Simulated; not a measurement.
# Cr2Te2, a composed functional: a self-consistent calculation at fixed positions

Program: an electronic-structure code (development build), plane waves with its own PAW datasets. The cell is a known structure type with other elements put in, at an estimated volume. It was generated, and needn't be a real material.

## Input

Lengths are in Å, energies in eV and positions fractional. Keys for the starting density, mixing and convergence are left out.

```yaml
crystal:
  lattice:
    - [2.024609, 3.506721, 0.0]
    - [-2.024609, 3.506721, 0.0]
    - [0.0, 0.0, 5.466036]
  atoms:
    - { symbol: Cr, position: [0.0, 0.0, 0.0], spin: 3.0 }
    - { symbol: Cr, position: [0.0, 0.0, 0.5], spin: -3.0 }
    - { symbol: Te, position: [0.3333, 0.3334, 0.25] }
    - { symbol: Te, position: [0.6666, 0.6667, 0.75] }
kpoints:
  mp_grid: { grid: [5, 5, 4], shift: [0, 0, 0] }
magnetization:
  spin_polarized: true
scf:
  occupations: { method: methfessel_paxton, width: 0.0759 }
hamiltonian:
  pseudopotentials: { kind: paw }
  xc:
    exchange: hjs_pbesol
    correlation: pbesol
    exx: { coeff: 0.265, omega: 0.214 }
basis:
  ecutwfc: 420
```

## Result

- Free energy: -20571.7940 eV per cell, -5142.9485 eV per atom (its zero depends on the PAW datasets)
- Energy extrapolated to zero smearing: -20571.7937 eV per cell
- Valence electrons: 60
- k-points at the start of the run: 33
- Spin: collinear
- Total spin moment of the cell: about -7.8 μB

Electrons near each atom are the smooth valence density's integral over a sphere (radii in Å: Cr 1.40, Te 1.40). The spheres may overlap, only waves up to 11 Å⁻¹ are summed, and the values aren't ionic charges. The spin moments are the program's own, from other spheres that don't overlap.

| Atom | Electrons | Spin moment, μB |
|---|---|---|
| Cr 1 | 13.44 | -3.71 |
| Cr 2 | 13.44 | -3.71 |
| Te 3 | 14.36 | 0.15 |
| Te 4 | 14.36 | 0.15 |

Long-wave Fourier components of the smooth valence density, as its integral over the cell times exp(-iG·r), in electrons:

| h k l | d, Å | Re | Im |
|---|---|---|---|
| 0 1 0 | 3.507 | 10.0 | 0.00 |
| 1 0 0 | 3.507 | 10.0 | 0.00 |
| 1 1 0 | 3.507 | 10.0 | 0.00 |
| 0 1 1 | 2.951 | -16.1 | 0.01 |
| 0 1 -1 | 2.951 | 16.1 | -0.01 |
| 1 0 1 | 2.951 | -16.1 | -0.01 |
| 1 0 -1 | 2.951 | 16.1 | 0.01 |
| 1 1 1 | 2.951 | 16.1 | 0.00 |
| 1 1 -1 | 2.951 | -16.1 | 0.00 |
| 0 0 2 | 2.733 | 0.49 | 0.00 |
| 0 1 2 | 2.156 | 21.0 | 0.00 |
| 0 1 -2 | 2.156 | 21.0 | 0.00 |
| 1 0 2 | 2.156 | 21.0 | 0.00 |
| 1 0 -2 | 2.156 | 21.0 | 0.00 |

This state isn't known to be the ground state.
